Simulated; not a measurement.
# Nd4Pb2Au10, LDA: a self-consistent calculation at fixed positions

Program: an electronic-structure code (development build), plane waves with its own PAW datasets. The cell is a known structure type with other elements put in, at an estimated volume. It was generated, and needn't be a real material.

## Input

Lengths are in Å, energies in eV and positions fractional. Keys for the starting density, mixing and convergence are left out.

```yaml
crystal:
  lattice:
    - [4.57264, 0.0, 0.0]
    - [2.28632, -8.522046, 0.0]
    - [0.0, 0.0, -9.350256]
  atoms:
    - { symbol: Nd, position: [0.79623, 0.40754, 0.75] }
    - { symbol: Nd, position: [0.20377, 0.59246, 0.25] }
    - { symbol: Nd, position: [0.0, 0.0, 0.0] }
    - { symbol: Nd, position: [0.0, 0.0, 0.5] }
    - { symbol: Pb, position: [0.44645, 0.1071, 0.75] }
    - { symbol: Pb, position: [0.55355, 0.8929, 0.25] }
    - { symbol: Au, position: [0.18524, 0.62952, 0.89111] }
    - { symbol: Au, position: [0.81476, 0.37048, 0.39111] }
    - { symbol: Au, position: [0.81476, 0.37048, 0.10889] }
    - { symbol: Au, position: [0.18524, 0.62952, 0.60889] }
    - { symbol: Au, position: [0.34238, 0.31524, 0.98427] }
    - { symbol: Au, position: [0.65762, 0.68476, 0.48427] }
    - { symbol: Au, position: [0.65762, 0.68476, 0.01573] }
    - { symbol: Au, position: [0.34238, 0.31524, 0.51573] }
    - { symbol: Au, position: [0.60771, 0.78458, 0.75] }
    - { symbol: Au, position: [0.39229, 0.21542, 0.25] }
kpoints:
  mp_grid: { grid: [4, 2, 2], shift: [0.5, 0.0, 0.5] }
magnetization:
  spin_polarized: false
scf:
  occupations: { method: fermi_dirac }
  lower_state_search: "off"
hamiltonian:
  pseudopotentials: { kind: paw }
  xc: lda
basis:
  ecutwfc: 420
```

## Result

- Free energy: -180431.4360 eV per cell, -11276.9647 eV per atom (its zero depends on the PAW datasets)
- Energy extrapolated to zero smearing: -180430.0861 eV per cell
- Valence electrons: 274
- k-points at the start of the run: 4
- Spin: not polarised

Electrons near each atom are the smooth valence density's integral over a sphere (radii in Å: Nd 1.40, Pb 1.40, Au 1.40). The spheres may overlap, only waves up to 11 Å⁻¹ are summed, and the values aren't ionic charges.

| Atom | Electrons |
|---|---|
| Nd 1 | 11.46 |
| Nd 2 | 11.46 |
| Nd 3 | 11.42 |
| Nd 4 | 11.42 |
| Pb 5 | 12.23 |
| Pb 6 | 12.23 |
| Au 7 | 18.02 |
| Au 8 | 18.02 |
| Au 9 | 18.02 |
| Au 10 | 18.02 |
| Au 11 | 18.03 |
| Au 12 | 18.03 |
| Au 13 | 18.03 |
| Au 14 | 18.03 |
| Au 15 | 17.95 |
| Au 16 | 17.95 |

Long-wave Fourier components of the smooth valence density, as its integral over the cell times exp(-iG·r), in electrons:

| h k l | d, Å | Re | Im |
|---|---|---|---|
| 0 1 0 | 8.522 | -45.6 | 0.00 |
| 0 1 1 | 6.298 | -30.5 | 0.00 |
| 0 1 -1 | 6.298 | 30.5 | 0.00 |
| 0 0 2 | 4.675 | 20.8 | 0.00 |
| 1 0 0 | 4.417 | -27.7 | 0.00 |
| 1 1 0 | 4.417 | -27.7 | 0.00 |
| 0 2 0 | 4.261 | -40.4 | 0.00 |
| 0 1 2 | 4.099 | -19.6 | 0.00 |
| 0 1 -2 | 4.099 | -19.6 | 0.00 |
| 1 0 1 | 3.993 | 9.61 | 0.00 |
| 1 0 -1 | 3.993 | -9.61 | 0.00 |
| 1 1 1 | 3.993 | -9.60 | 0.00 |
| 1 1 -1 | 3.993 | 9.60 | 0.00 |
| 0 2 1 | 3.877 | 22.3 | 0.00 |

This state isn't known to be the ground state.
